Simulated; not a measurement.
# Pr2Ni4Si4, PBE: a self-consistent calculation at fixed positions

Program: an electronic-structure code (development build), plane waves with its own PAW datasets. The cell is strained, with displaced atoms. It was generated, and needn't be a real material.

## Input

Lengths are in Å, energies in eV and positions fractional. Keys for the starting density, mixing and convergence are left out.

```yaml
crystal:
  lattice:
    - [-2.044899, 6.079169, 4.847386]
    - [4.070269, 0.03071, -0.046932]
    - [2.106319, 2.081117, -4.890579]
  atoms:
    - { symbol: Pr, position: [0.009208, 0.011575, 0.984134] }
    - { symbol: Pr, position: [0.51791, 0.00623, 0.536396] }
    - { symbol: Ni, position: [0.372647, 0.247628, 0.895235] }
    - { symbol: Ni, position: [0.885347, 0.24078, 0.35708] }
    - { symbol: Ni, position: [0.118685, 0.726904, 0.643199] }
    - { symbol: Ni, position: [0.624113, 0.71423, 0.150189] }
    - { symbol: Si, position: [0.202038, 0.344451, 0.454343] }
    - { symbol: Si, position: [0.687684, 0.387202, 0.968122] }
    - { symbol: Si, position: [0.333027, 0.6262, 0.086976] }
    - { symbol: Si, position: [0.802241, 0.645687, 0.536116] }
kpoints:
  mp_grid: { grid: [3, 5, 4], shift: [0.0, 0.0, 0.0] }
magnetization:
  spin_polarized: false
scf:
  occupations: { method: fermi_dirac }
  lower_state_search: "off"
hamiltonian:
  pseudopotentials: { kind: paw }
  xc: pbe
basis:
  ecutwfc: 420
```

## Result

- Free energy: -39777.7101 eV per cell, -3977.7710 eV per atom (its zero depends on the PAW datasets)
- Energy extrapolated to zero smearing: -39777.2717 eV per cell
- Valence electrons: 114
- k-points at the start of the run: 31
- Spin: not polarised

Electrons near each atom are the smooth valence density's integral over a sphere (radii in Å: Pr 1.40, Ni 1.38, Si 1.40). The spheres may overlap, only waves up to 11 Å⁻¹ are summed, and the values aren't ionic charges.

| Atom | Electrons |
|---|---|
| Pr 1 | 10.41 |
| Pr 2 | 10.45 |
| Ni 3 | 17.88 |
| Ni 4 | 17.89 |
| Ni 5 | 17.74 |
| Ni 6 | 18.11 |
| Si 7 | 3.55 |
| Si 8 | 3.67 |
| Si 9 | 3.72 |
| Si 10 | 3.73 |

Long-wave Fourier components of the smooth valence density, as its integral over the cell times exp(-iG·r), in electrons:

| h k l | d, Å | Re | Im |
|---|---|---|---|
| 1 0 0 | 7.495 | 0.53 | 0.20 |
| 0 0 1 | 5.097 | 2.08 | -1.14 |
| 1 0 -1 | 4.855 | -46.0 | -4.94 |
| 1 -1 -1 | 3.784 | 8.79 | 0.91 |
| 1 0 1 | 3.775 | 12.2 | -1.68 |
| 2 0 0 | 3.747 | 12.2 | -2.22 |
| 0 1 0 | 3.723 | 5.45 | -1.28 |
| 0 1 1 | 3.616 | -3.24 | -0.22 |
| 1 -1 0 | 3.549 | 3.35 | 0.36 |
| 2 0 -1 | 3.493 | -4.04 | 2.19 |
| 2 -1 -1 | 3.181 | -5.43 | -3.68 |
| 1 1 0 | 3.154 | 0.14 | -0.90 |
| 1 1 1 | 2.903 | -39.5 | -4.65 |
| 2 -1 0 | 2.860 | -39.0 | 4.59 |

This state isn't known to be the ground state.
